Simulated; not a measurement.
# Tl6Tb2, PBE: a self-consistent calculation at fixed positions

Program: an electronic-structure code (development build), plane waves with its own PAW datasets. The cell matches entry 1540875 of the Crystallography Open Database, at 0.977 times its volume per atom.

## Input

Lengths are in Å, energies in eV and positions fractional. Keys for the starting density, mixing and convergence are left out.

```yaml
crystal:
  lattice:
    - [4.6456686, 0.0, 4.6456686]
    - [0.0, 4.6456686, 0.0]
    - [4.6456686, 0.0, -4.6456686]
  atoms:
    - { symbol: Tl, position: [0.25, 0.5, 0.75], spin: 0.0 }
    - { symbol: Tl, position: [0.75, 0.5, 0.25], spin: 0.0 }
    - { symbol: Tl, position: [0.0, 0.0, 0.5], spin: 0.0 }
    - { symbol: Tl, position: [0.5, 0.0, 0.0], spin: 0.0 }
    - { symbol: Tl, position: [0.25, 0.5, 0.25], spin: 0.0 }
    - { symbol: Tl, position: [0.75, 0.5, 0.75], spin: 0.0 }
    - { symbol: Tb, position: [0.0, 0.0, 0.0], spin: 6.0 }
    - { symbol: Tb, position: [0.5, 0.0, 0.5], spin: -6.0 }
kpoints:
  mp_grid: { grid: [3, 4, 3], shift: [0.5, 0.0, 0.5] }
magnetization:
  spin_polarized: true
scf:
  occupations: { method: gaussian, width: 0.0156 }
hamiltonian:
  pseudopotentials: { kind: paw }
  xc: pbe
basis:
  ecutwfc: 420
```

## Result

- Free energy: -88554.1247 eV per cell, -11069.2656 eV per atom (its zero depends on the PAW datasets)
- Energy extrapolated to zero smearing: -88554.1247 eV per cell
- Valence electrons: 116
- k-points at the start of the run: 19 (the crystal's symmetry wasn't imposed)
- Spin: collinear
- Total spin moment of the cell: about 0.0 μB

Electrons near each atom are the smooth valence density's integral over a sphere (radii in Å: Tl 1.40, Tb 1.40). The spheres may overlap, only waves up to 11 Å⁻¹ are summed, and the values aren't ionic charges. The spin moments are the program's own, from other spheres that don't overlap.

| Atom | Electrons | Spin moment, μB |
|---|---|---|
| Tl 1 | 11.37 | 0.00 |
| Tl 2 | 11.37 | 0.00 |
| Tl 3 | 11.37 | 0.00 |
| Tl 4 | 11.37 | 0.00 |
| Tl 5 | 11.37 | 0.00 |
| Tl 6 | 11.37 | 0.00 |
| Tb 7 | 16.76 | 5.85 |
| Tb 8 | 16.76 | -5.85 |

Long-wave Fourier components of the smooth valence density, as its integral over the cell times exp(-iG·r), in electrons:

| h k l | d, Å | Re | Im |
|---|---|---|---|
| 0 1 0 | 4.646 | 10.3 | 0.00 |
| 1 0 1 | 4.646 | 10.3 | 0.00 |
| 1 0 -1 | 4.646 | 10.3 | 0.00 |
| 0 0 2 | 3.285 | 9.31 | 0.00 |
| 1 1 1 | 3.285 | 9.30 | 0.00 |
| 1 1 -1 | 3.285 | 9.30 | 0.00 |
| 1 -1 1 | 3.285 | 9.30 | 0.00 |
| 1 -1 -1 | 3.285 | 9.30 | 0.00 |
| 2 0 0 | 3.285 | 9.31 | 0.00 |
| 0 1 2 | 2.682 | 57.1 | 0.00 |
| 0 1 -2 | 2.682 | 57.1 | 0.00 |
| 2 1 0 | 2.682 | 57.1 | 0.00 |
| 2 -1 0 | 2.682 | 57.1 | 0.00 |
| 0 2 0 | 2.323 | 47.8 | 0.00 |

This state isn't known to be the ground state. An open f shell has many self-consistent states, and a run often ends in a higher one.
